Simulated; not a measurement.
# Pb2Ti2O6, PBE: a self-consistent calculation at fixed positions

Program: an electronic-structure code (development build), plane waves with its own PAW datasets. The cell matches entry 1011028 of the Crystallography Open Database, at 1.033 times its volume per atom.

## Input

Lengths are in Å, energies in eV and positions fractional. Keys for the starting density, mixing and convergence are left out.

```yaml
crystal:
  lattice:
    - [8.08744098, 0.0, 0.0]
    - [0.0, 4.25702675, 0.0]
    - [0.0, 0.0, 3.91735423]
  atoms:
    - { symbol: Pb, position: [0.0, 0.0, 0.0] }
    - { symbol: Pb, position: [0.5, 0.0, 0.0] }
    - { symbol: Ti, position: [0.25, 0.5, 0.5] }
    - { symbol: Ti, position: [0.75, 0.5, 0.5] }
    - { symbol: O, position: [0.25, 0.5, 0.0] }
    - { symbol: O, position: [0.75, 0.5, 0.0] }
    - { symbol: O, position: [0.25, 0.0, 0.5] }
    - { symbol: O, position: [0.75, 0.0, 0.5] }
    - { symbol: O, position: [0.0, 0.5, 0.5] }
    - { symbol: O, position: [0.5, 0.5, 0.5] }
kpoints:
  mp_grid: { grid: [3, 4, 5], shift: [0.0, 0.5, 0.0] }
magnetization:
  spin_polarized: false
scf:
  occupations: { method: fermi_dirac, width: 0.0597 }
hamiltonian:
  pseudopotentials: { kind: paw }
  xc: pbe
basis:
  ecutwfc: 420
```

## Result

- Free energy: -32224.1517 eV per cell, -3222.4152 eV per atom (its zero depends on the PAW datasets)
- Energy extrapolated to zero smearing: -32224.1517 eV per cell
- Valence electrons: 88
- k-points at the start of the run: 12
- Spin: not polarised

Electrons near each atom are the smooth valence density's integral over a sphere (radii in Å: Pb 1.40, Ti 1.40, O 0.95). The spheres may overlap, only waves up to 11 Å⁻¹ are summed, and the values aren't ionic charges.

| Atom | Electrons |
|---|---|
| Pb 1 | 11.72 |
| Pb 2 | 11.72 |
| Ti 3 | 11.45 |
| Ti 4 | 11.45 |
| O 5 | 5.67 |
| O 6 | 5.67 |
| O 7 | 5.59 |
| O 8 | 5.59 |
| O 9 | 5.63 |
| O 10 | 5.63 |

Long-wave Fourier components of the smooth valence density, as the integral over the cell of the density times exp(-iG·r), in electrons:

| h k l | d, Å | Re | Im |
|---|---|---|---|
| 0 1 0 | 4.257 | -8.73 | 0.00 |
| 2 0 0 | 4.044 | -8.72 | 0.00 |
| 0 0 1 | 3.917 | -8.70 | 0.00 |
| 2 1 0 | 2.932 | 19.6 | 0.00 |
| 2 -1 0 | 2.932 | 19.6 | 0.00 |
| 0 1 1 | 2.883 | 19.3 | 0.00 |
| 0 1 -1 | 2.883 | 19.3 | 0.00 |
| 2 0 1 | 2.814 | 18.8 | 0.00 |
| 2 0 -1 | 2.814 | 18.8 | 0.00 |
| 2 1 1 | 2.347 | 21.6 | 0.00 |
| 2 1 -1 | 2.347 | 21.6 | 0.00 |
| 2 -1 1 | 2.347 | 21.6 | 0.00 |
| 2 -1 -1 | 2.347 | 21.6 | 0.00 |
| 0 2 0 | 2.128 | 39.6 | 0.00 |

This state isn't known to be the ground state.
